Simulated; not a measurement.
# Fe4, LDA: a self-consistent calculation at fixed positions

Program: an electronic-structure code (development build), plane waves with its own PAW datasets. The cell is strained, with displaced atoms. It was generated, and needn't be a real material.

## Input

Lengths are in Å, energies in eV and positions fractional. Keys for the starting density, mixing and convergence are left out.

```yaml
crystal:
  lattice:
    - [-1.611513, -0.015682, 1.678942]
    - [1.618296, -3.317988, 1.717089]
    - [1.736423, 3.40475, 1.772487]
  atoms:
    - { symbol: Fe, position: [0.990168, 0.988332, 0.029057] }
    - { symbol: Fe, position: [0.023251, 0.44533, 0.447557] }
    - { symbol: Fe, position: [0.444262, 0.980836, 0.500494] }
    - { symbol: Fe, position: [0.55027, 0.504277, 0.040639] }
kpoints:
  mp_grid: { grid: [8, 5, 5], shift: [0.0, 0.5, 0.0] }
magnetization:
  spin_polarized: false
scf:
  occupations: { method: fermi_dirac }
  lower_state_search: "off"
hamiltonian:
  pseudopotentials: { kind: paw }
  xc: lda
basis:
  ecutwfc: 420
```

## Result

- Free energy: -17679.2619 eV per cell, -4419.8155 eV per atom (its zero depends on the PAW datasets)
- Energy extrapolated to zero smearing: -17679.1647 eV per cell
- Valence electrons: 64
- k-points at the start of the run: 101
- Spin: not polarised

Electrons near each atom are the smooth valence density's integral over a sphere (radii in Å: Fe 1.40). The spheres may overlap, only waves up to 11 Å⁻¹ are summed, and the values aren't ionic charges.

| Atom | Electrons |
|---|---|
| Fe 1 | 16.95 |
| Fe 2 | 17.12 |
| Fe 3 | 16.84 |
| Fe 4 | 17.01 |

Long-wave Fourier components of the smooth valence density, as its integral over the cell times exp(-iG·r), in electrons:

| h k l | d, Å | Re | Im |
|---|---|---|---|
| 0 0 1 | 3.994 | 0.06 | -9.93 |
| 0 1 0 | 3.858 | 0.63 | -1.51 |
| 0 1 -1 | 3.360 | 0.01 | -1.01 |
| 0 1 1 | 2.417 | -1.77 | 6.72 |
| 1 0 0 | 2.325 | 0.94 | -1.12 |
| 0 1 -2 | 2.061 | 0.55 | 3.41 |
| 1 0 1 | 2.032 | 0.93 | 4.90 |
| 1 1 0 | 2.028 | 0.53 | -7.26 |
| 0 2 -1 | 2.004 | 0.15 | -0.53 |
| 0 0 2 | 1.997 | 29.9 | -2.00 |
| 1 0 -1 | 1.988 | 0.19 | 9.21 |
| 1 -1 0 | 1.957 | 0.84 | -0.40 |
| 0 2 0 | 1.929 | 30.0 | 7.75 |
| 1 1 -1 | 1.925 | 30.7 | 4.41 |

This state isn't known to be the ground state.
